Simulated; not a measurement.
# FeAlCl5, PBEsol: a self-consistent calculation at fixed positions

Program: an electronic-structure code (development build), plane waves with its own PAW datasets. The cell is a known structure type with other elements put in, then strained and with its atoms displaced. It was generated, and needn't be a real material.

## Input

Lengths are in Å, energies in eV and positions fractional. Keys for the starting density, mixing and convergence are left out.

```yaml
crystal:
  lattice:
    - [-0.00338, -0.031248, 4.518842]
    - [4.632696, -3.843587, 2.283135]
    - [4.714312, 3.937285, -2.290194]
  atoms:
    - { symbol: Fe, position: [0.992568, 7.0e-05, 0.016635] }
    - { symbol: Al, position: [0.017727, 0.50069, 0.538013] }
    - { symbol: Cl, position: [0.041436, 0.729054, 0.755763] }
    - { symbol: Cl, position: [0.007624, 0.264469, 0.253414] }
    - { symbol: Cl, position: [0.532474, 0.487415, 0.469675] }
    - { symbol: Cl, position: [0.744827, 0.772432, 0.19046] }
    - { symbol: Cl, position: [0.240487, 0.193894, 0.785215] }
kpoints:
  mp_grid: { grid: [5, 3, 3], shift: [0.5, 0.5, 0.5] }
magnetization:
  spin_polarized: false
scf:
  occupations: { method: fermi_dirac, width: 0.0956 }
  lower_state_search: "off"
hamiltonian:
  pseudopotentials: { kind: paw }
  xc: pbesol
basis:
  ecutwfc: 420
```

## Result

- Free energy: -10280.9848 eV per cell, -1468.7121 eV per atom (its zero depends on the PAW datasets)
- Energy extrapolated to zero smearing: -10280.8034 eV per cell
- Valence electrons: 54
- k-points at the start of the run: 23
- Spin: not polarised

Electrons near each atom are the smooth valence density's integral over a sphere (radii in Å: Fe 1.40, Al 1.40, Cl 1.28). The spheres may overlap, only waves up to 11 Å⁻¹ are summed, and the values aren't ionic charges.

| Atom | Electrons |
|---|---|
| Fe 1 | 14.97 |
| Al 2 | 2.78 |
| Cl 3 | 6.30 |
| Cl 4 | 6.21 |
| Cl 5 | 6.33 |
| Cl 6 | 6.15 |
| Cl 7 | 6.23 |

Long-wave Fourier components of the smooth valence density, as its integral over the cell times exp(-iG·r), in electrons:

| h k l | d, Å | Re | Im |
|---|---|---|---|
| 0 0 1 | 6.024 | 10.2 | -1.96 |
| 0 1 0 | 5.907 | 8.21 | -0.20 |
| 0 1 1 | 4.673 | 19.4 | 1.55 |
| 1 0 -1 | 4.070 | 6.15 | 0.30 |
| 1 1 0 | 4.066 | 7.47 | -1.32 |
| 1 1 -1 | 3.927 | 13.4 | 2.25 |
| 1 0 0 | 3.880 | 18.3 | 0.08 |
| 0 1 -1 | 3.874 | 19.3 | 1.28 |
| 1 0 -2 | 3.023 | -2.53 | 6.27 |
| 0 0 2 | 3.012 | 1.98 | -1.86 |
| 1 1 1 | 2.998 | 1.09 | 0.04 |
| 1 2 0 | 2.990 | -1.88 | 0.62 |
| 1 -1 -1 | 2.972 | 2.29 | 4.37 |
| 0 2 0 | 2.953 | 2.47 | -1.06 |

This state isn't known to be the ground state.
